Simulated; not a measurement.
# Mo2Ca2Co2, PBE +U with spin-orbit coupling: a self-consistent calculation at fixed positions

Program: an electronic-structure code (development build), plane waves with its own PAW datasets. The cell is a known structure type with other elements put in, at an estimated volume. It was generated, and needn't be a real material.

## Input

Lengths are in Å, energies in eV and positions fractional. Keys for the starting density, mixing and convergence are left out.

```yaml
crystal:
  lattice:
    - [5.084165, 0.0, 0.0]
    - [0.0, 4.898765, 0.0]
    - [0.0, 0.0, 8.574972]
  atoms:
    - { symbol: Mo, position: [0.0, 0.0, 0.5498] }
    - { symbol: Mo, position: [0.5, 0.5, 0.4502] }
    - { symbol: Ca, position: [0.0, 0.0, 0.0127] }
    - { symbol: Ca, position: [0.5, 0.5, 0.9873] }
    - { symbol: Co, position: [0.0, 0.5, 0.2725] }
    - { symbol: Co, position: [0.5, 0.0, 0.7275] }
kpoints:
  mp_grid: { grid: [4, 4, 2], shift: [0.5, 0.0, 0.5] }
magnetization:
  noncollinear: true
  spin_orbit: true
scf:
  occupations: { method: fermi_dirac }
hamiltonian:
  pseudopotentials: { kind: paw_fr }
  xc: pbe
  hubbard:
    projectors: all-electron-ortho-atomic
    sites: [{ species: Mo, l: d, u_eff: 4.86 }]
basis:
  ecutwfc: 420
```

## Result

- Free energy: -23779.7298 eV per cell, -3963.2883 eV per atom (its zero depends on the PAW datasets)
- Energy extrapolated to zero smearing: -23779.5126 eV per cell
- Valence electrons: 82
- k-points at the start of the run: 6
- Spin: spinor wavefunctions, with every site's spin moment under 0.01 μB

Electrons near each atom are the smooth valence density's integral over a sphere (radii in Å: Mo 1.40, Ca 1.40, Co 1.39). The spheres may overlap, only waves up to 11 Å⁻¹ are summed, and the values aren't ionic charges.

| Atom | Electrons |
|---|---|
| Mo 1 | 11.93 |
| Mo 2 | 11.93 |
| Ca 3 | 8.34 |
| Ca 4 | 8.34 |
| Co 5 | 16.07 |
| Co 6 | 16.07 |

Eigenvalues of the Hubbard occupation matrices (spin and orbital together):

- Mo 1 4d: 0.07 0.07 0.13 0.13 0.23 0.23 0.96 0.96 0.97 0.97
- Mo 2 4d: 0.07 0.07 0.13 0.13 0.23 0.23 0.96 0.96 0.97 0.97

Long-wave Fourier components of the smooth valence density, as its integral over the cell times exp(-iG·r), in electrons:

| h k l | d, Å | Re | Im |
|---|---|---|---|
| 0 0 1 | 8.575 | -11.0 | 0.00 |
| 1 0 1 | 4.373 | 0.00 | -23.8 |
| 1 0 -1 | 4.373 | 0.00 | 23.8 |
| 0 0 2 | 4.287 | 2.22 | 0.00 |
| 0 1 1 | 4.254 | 0.00 | 33.8 |
| 0 1 -1 | 4.254 | 0.00 | -33.8 |
| 1 1 0 | 3.528 | 2.87 | 0.00 |
| 1 -1 0 | 3.528 | 2.87 | 0.00 |
| 1 0 2 | 3.278 | 0.00 | -4.39 |
| 1 0 -2 | 3.278 | 0.00 | 4.39 |
| 1 1 1 | 3.262 | -0.21 | 0.00 |
| 1 1 -1 | 3.262 | -0.21 | 0.00 |
| 1 -1 1 | 3.262 | -0.21 | 0.00 |
| 1 -1 -1 | 3.262 | -0.21 | 0.00 |

A later search on this cell and these settings reached a state 1201 meV per atom lower, so the state above isn't the ground state.
